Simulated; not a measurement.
# NiHf, r2SCAN: a self-consistent calculation at fixed positions

Program: an electronic-structure code (development build), plane waves with its own PAW datasets. The cell is a crystal's, with a point defect. It was generated, and needn't be a real material.

## Input

Lengths are in Å, energies in eV and positions fractional. Keys for the starting density, mixing and convergence are left out.

```yaml
crystal:
  lattice:
    - [3.196536, -0.043669, -0.009264]
    - [-0.043669, 2.994459, -0.114312]
    - [-0.009264, -0.114312, 3.073617]
  atoms:
    - { symbol: Ni, position: [0.51193, 0.501446, 0.49883] }
    - { symbol: Hf, position: [0.047676, 0.034125, 0.949039] }
kpoints:
  mp_grid: { grid: [6, 6, 6], shift: [0.5, 0.0, 0.5] }
magnetization:
  spin_polarized: false
scf:
  occupations: { method: fermi_dirac, width: 0.0579 }
  lower_state_search: "off"
hamiltonian:
  pseudopotentials: { kind: paw }
  xc: r2scan
basis:
  ecutwfc: 500
```

## Result

- Free energy: -21578.8813 eV per cell, -10789.4407 eV per atom (its zero depends on the PAW datasets)
- Energy extrapolated to zero smearing: -21578.8715 eV per cell
- Valence electrons: 44
- k-points at the start of the run: 108
- Spin: not polarised

Electrons near each atom are the smooth valence density's integral over a sphere (radii in Å: Ni 1.38, Hf 1.40). The spheres may overlap, only waves up to 11 Å⁻¹ are summed, and the values aren't ionic charges.

| Atom | Electrons |
|---|---|
| Ni 1 | 18.12 |
| Hf 2 | 24.26 |

Long-wave Fourier components of the smooth valence density, as its integral over the cell times exp(-iG·r), in electrons:

| h k l | d, Å | Re | Im |
|---|---|---|---|
| 1 0 0 | 3.196 | 3.26 | -4.32 |
| 0 0 1 | 3.067 | 2.93 | 5.49 |
| 0 1 0 | 2.987 | 3.30 | -3.59 |
| 0 1 -1 | 2.225 | 23.1 | -7.10 |
| 1 0 -1 | 2.221 | 22.4 | -8.81 |
| 1 -1 0 | 2.214 | 24.8 | -1.89 |
| 1 0 1 | 2.204 | 24.7 | -0.48 |
| 1 1 0 | 2.152 | 22.5 | -7.38 |
| 0 1 1 | 2.064 | 23.2 | 1.30 |
| 1 -1 1 | 1.840 | 1.05 | 3.12 |
| 1 1 -1 | 1.813 | -2.22 | -7.11 |
| 1 -1 -1 | 1.754 | 0.27 | -3.37 |
| 1 1 1 | 1.714 | 0.78 | -1.22 |
| 2 0 0 | 1.598 | 15.6 | -6.20 |

This state isn't known to be the ground state.
